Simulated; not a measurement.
# Ga2S4Tl2, HSE06: a self-consistent calculation at fixed positions

Program: an electronic-structure code (development build), plane waves with its own PAW datasets. The cell is a known structure type with other elements put in, then strained and with its atoms displaced. It was generated, and needn't be a real material.

## Input

Lengths are in Å, energies in eV and positions fractional. Keys for the starting density, mixing and convergence are left out.

```yaml
crystal:
  lattice:
    - [-0.095618, -0.045175, 6.367514]
    - [4.017054, -3.929114, 3.152789]
    - [4.190415, 4.006857, -3.270191]
  atoms:
    - { symbol: Ga, position: [0.774941, 0.486562, 0.51165] }
    - { symbol: Ga, position: [0.242834, 0.490561, 0.49139] }
    - { symbol: S, position: [0.675643, 0.481525, 0.835708] }
    - { symbol: S, position: [0.18732, 0.141933, 0.531276] }
    - { symbol: S, position: [0.356339, 0.478765, 0.177393] }
    - { symbol: S, position: [0.819876, 0.842393, 0.49412] }
    - { symbol: Tl, position: [0.230255, 0.003534, 0.985514] }
    - { symbol: Tl, position: [0.736024, 0.006336, 0.004767] }
kpoints:
  mp_grid: { grid: [2, 2, 2], shift: [0, 0, 0] }
magnetization:
  spin_polarized: false
scf:
  occupations: { method: fermi_dirac }
hamiltonian:
  pseudopotentials: { kind: paw }
  xc: hse06
basis:
  ecutwfc: 420
```

## Result

The hybrid ran on the mesh above. Its free energy and density were then corrected to a 4×3×3 mesh, by adding the change that a PBE run showed between the two meshes.

- Free energy: -34076.2628 eV per cell, -4259.5328 eV per atom (its zero depends on the PAW datasets)
- Valence electrons: 76
- k-points at the start of the run: 8
- Spin: not polarised

Electrons near each atom are the smooth valence density's integral over a sphere (radii in Å: Ga 1.40, S 1.32, Tl 1.40). The spheres may overlap, only waves up to 11 Å⁻¹ are summed, and the values aren't ionic charges.

| Atom | Electrons |
|---|---|
| Ga 1 | 11.80 |
| Ga 2 | 11.72 |
| S 3 | 5.20 |
| S 4 | 5.21 |
| S 5 | 5.21 |
| S 6 | 5.18 |
| Tl 7 | 11.15 |
| Tl 8 | 11.14 |

Long-wave Fourier components of the smooth valence density, as the integral over the cell of the density times exp(-iG·r), in electrons:

| h k l | d, Å | Re | Im |
|---|---|---|---|
| 0 0 1 | 5.741 | -6.55 | 1.44 |
| 0 1 0 | 5.633 | -5.48 | -3.17 |
| 1 0 -1 | 5.101 | -1.87 | -0.58 |
| 1 1 -1 | 4.987 | -1.01 | 0.07 |
| 1 1 0 | 4.959 | -1.11 | 0.01 |
| 1 0 0 | 4.921 | 1.37 | 0.34 |
| 0 1 1 | 4.102 | 30.9 | 1.06 |
| 0 1 -1 | 3.945 | 29.1 | -0.58 |
| 1 0 -2 | 3.224 | 7.52 | 0.34 |
| 2 1 -1 | 3.183 | -21.1 | -1.34 |
| 1 -1 -1 | 3.167 | -8.30 | 0.29 |
| 1 1 -2 | 3.155 | -8.00 | -0.95 |
| 1 1 1 | 3.134 | 13.1 | -0.12 |
| 1 2 0 | 3.115 | -6.59 | -0.72 |

This state isn't known to be the ground state.
